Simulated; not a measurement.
# ErS2NaCa2H2Br2, PBE: a self-consistent calculation at fixed positions

Program: an electronic-structure code (development build), plane waves with its own PAW datasets. The cell is a stack of two films. It was generated, and needn't be a real material.

## Input

Lengths are in Å, energies in eV and positions fractional. Keys for the starting density, mixing and convergence are left out.

```yaml
crystal:
  lattice:
    - [7.91215, 0.181218, -0.09869]
    - [0.088672, 3.810632, -0.05775]
    - [-0.090255, -0.107937, 7.256074]
  atoms:
    - { symbol: Er, position: [0.001943, 0.377824, 0.193544] }
    - { symbol: S, position: [0.761029, 0.881302, 0.183529] }
    - { symbol: S, position: [0.233627, 0.884834, 0.211096] }
    - { symbol: Na, position: [0.502119, 0.364655, 0.198047] }
    - { symbol: Ca, position: [0.854908, 0.087274, 0.566548] }
    - { symbol: Ca, position: [0.572472, 0.584643, 0.82801] }
    - { symbol: H, position: [0.719041, 0.084578, 0.836374] }
    - { symbol: H, position: [0.723393, 0.589031, 0.570939] }
    - { symbol: Br, position: [0.38998, 0.088142, 0.568819] }
    - { symbol: Br, position: [0.04716, 0.582158, 0.828518] }
kpoints:
  mp_grid: { grid: [3, 5, 3], shift: [0.0, 0.0, 0.5] }
magnetization:
  spin_polarized: false
scf:
  occupations: { method: fermi_dirac }
  lower_state_search: "off"
hamiltonian:
  pseudopotentials: { kind: paw }
  xc: pbe
basis:
  ecutwfc: 420
```

## Result

- Free energy: -24618.6664 eV per cell, -2461.8666 eV per atom (its zero depends on the PAW datasets)
- Energy extrapolated to zero smearing: -24618.3637 eV per cell
- Valence electrons: 79
- k-points at the start of the run: 23
- Spin: not polarised

Electrons near each atom are the smooth valence density's integral over a sphere (radii in Å: Er 1.40, S 1.32, Na 1.40, Ca 1.40, H 0.66, Br 1.40). The spheres may overlap, only waves up to 11 Å⁻¹ are summed, and the values aren't ionic charges.

| Atom | Electrons |
|---|---|
| Er 1 | 20.06 |
| S 2 | 5.37 |
| S 3 | 5.32 |
| Na 4 | 8.30 |
| Ca 5 | 8.47 |
| Ca 6 | 8.43 |
| H 7 | 0.66 |
| H 8 | 0.67 |
| Br 9 | 6.07 |
| Br 10 | 6.11 |

Long-wave Fourier components of the smooth valence density, as its integral over the cell times exp(-iG·r), in electrons:

| h k l | d, Å | Re | Im |
|---|---|---|---|
| 1 0 0 | 7.904 | 11.1 | 7.01 |
| 0 0 1 | 7.252 | 6.13 | -16.2 |
| 1 0 -1 | 5.408 | 7.44 | 11.3 |
| 1 0 1 | 5.281 | -1.40 | -13.9 |
| 2 0 0 | 3.952 | 21.3 | 1.45 |
| 0 1 0 | 3.806 | -11.2 | -12.1 |
| 0 0 2 | 3.626 | -22.6 | -18.4 |
| 2 0 -1 | 3.506 | 8.20 | -1.72 |
| 1 1 0 | 3.492 | -3.42 | -6.04 |
| 2 0 1 | 3.436 | 11.8 | -22.8 |
| 0 1 -1 | 3.412 | -1.22 | -4.43 |
| 1 -1 0 | 3.370 | -3.78 | 7.68 |
| 0 1 1 | 3.331 | -26.9 | 8.82 |
| 1 0 -2 | 3.326 | -5.92 | 10.5 |

This state isn't known to be the ground state.
